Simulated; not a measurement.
# Sb2Pt6, r2SCAN with spin-orbit coupling: a self-consistent calculation at fixed positions

Program: an electronic-structure code (development build), plane waves with its own PAW datasets. The cell is a known structure type with other elements put in, at an estimated volume. It was generated, and needn't be a real material.

## Input

Lengths are in Å, energies in eV and positions fractional. Keys for the starting density, mixing and convergence are left out.

```yaml
crystal:
  lattice:
    - [2.949211, 5.108182, 0.0]
    - [-2.949211, 5.108182, 0.0]
    - [0.0, 0.0, 5.013249]
  atoms:
    - { symbol: Sb, position: [0.3333, 0.3334, 0.25] }
    - { symbol: Sb, position: [0.6666, 0.6667, 0.75] }
    - { symbol: Pt, position: [0.833, 0.833, 0.25] }
    - { symbol: Pt, position: [0.167, 0.666, 0.75] }
    - { symbol: Pt, position: [0.334, 0.833, 0.25] }
    - { symbol: Pt, position: [0.167, 0.167, 0.75] }
    - { symbol: Pt, position: [0.833, 0.334, 0.25] }
    - { symbol: Pt, position: [0.666, 0.167, 0.75] }
kpoints:
  mp_grid: { grid: [4, 4, 4], shift: [0.0, 0.0, 0.0] }
magnetization:
  noncollinear: true
  spin_orbit: true
scf:
  occupations: { method: cold, width: 0.0944 }
hamiltonian:
  pseudopotentials: { kind: paw_fr }
  xc: r2scan
basis:
  ecutwfc: 500
```

## Result

- Free energy: -88047.5380 eV per cell, -11005.9423 eV per atom (its zero depends on the PAW datasets)
- Energy extrapolated to zero smearing: -88047.5404 eV per cell
- Valence electrons: 138
- k-points at the start of the run: 21
- Spin: spinor wavefunctions, with every site's spin moment under 0.01 μB

Electrons near each atom are the smooth valence density's integral over a sphere (radii in Å: Sb 1.40, Pt 1.40). The spheres may overlap, only waves up to 11 Å⁻¹ are summed, and the values aren't ionic charges.

| Atom | Electrons |
|---|---|
| Sb 1 | 12.95 |
| Sb 2 | 12.95 |
| Pt 3 | 16.82 |
| Pt 4 | 16.82 |
| Pt 5 | 16.82 |
| Pt 6 | 16.82 |
| Pt 7 | 16.82 |
| Pt 8 | 16.82 |

Long-wave Fourier components of the smooth valence density, as the integral over the cell of the density times exp(-iG·r), in electrons:

| h k l | d, Å | Re | Im |
|---|---|---|---|
| 0 1 0 | 5.108 | 2.71 | 0.00 |
| 1 0 0 | 5.108 | 2.71 | 0.00 |
| 1 1 0 | 5.108 | 2.72 | 0.00 |
| 0 1 1 | 3.578 | 4.46 | 0.01 |
| 0 1 -1 | 3.578 | -4.46 | -0.01 |
| 1 0 1 | 3.578 | 4.46 | -0.01 |
| 1 0 -1 | 3.578 | -4.46 | 0.01 |
| 1 1 1 | 3.578 | -4.45 | 0.00 |
| 1 1 -1 | 3.578 | 4.45 | 0.00 |
| 1 -1 0 | 2.949 | -4.04 | 0.01 |
| 1 2 0 | 2.949 | -4.04 | -0.01 |
| 2 1 0 | 2.949 | -4.04 | 0.01 |
| 0 2 0 | 2.554 | -35.0 | 0.00 |
| 2 0 0 | 2.554 | -35.0 | 0.00 |

This state isn't known to be the ground state.
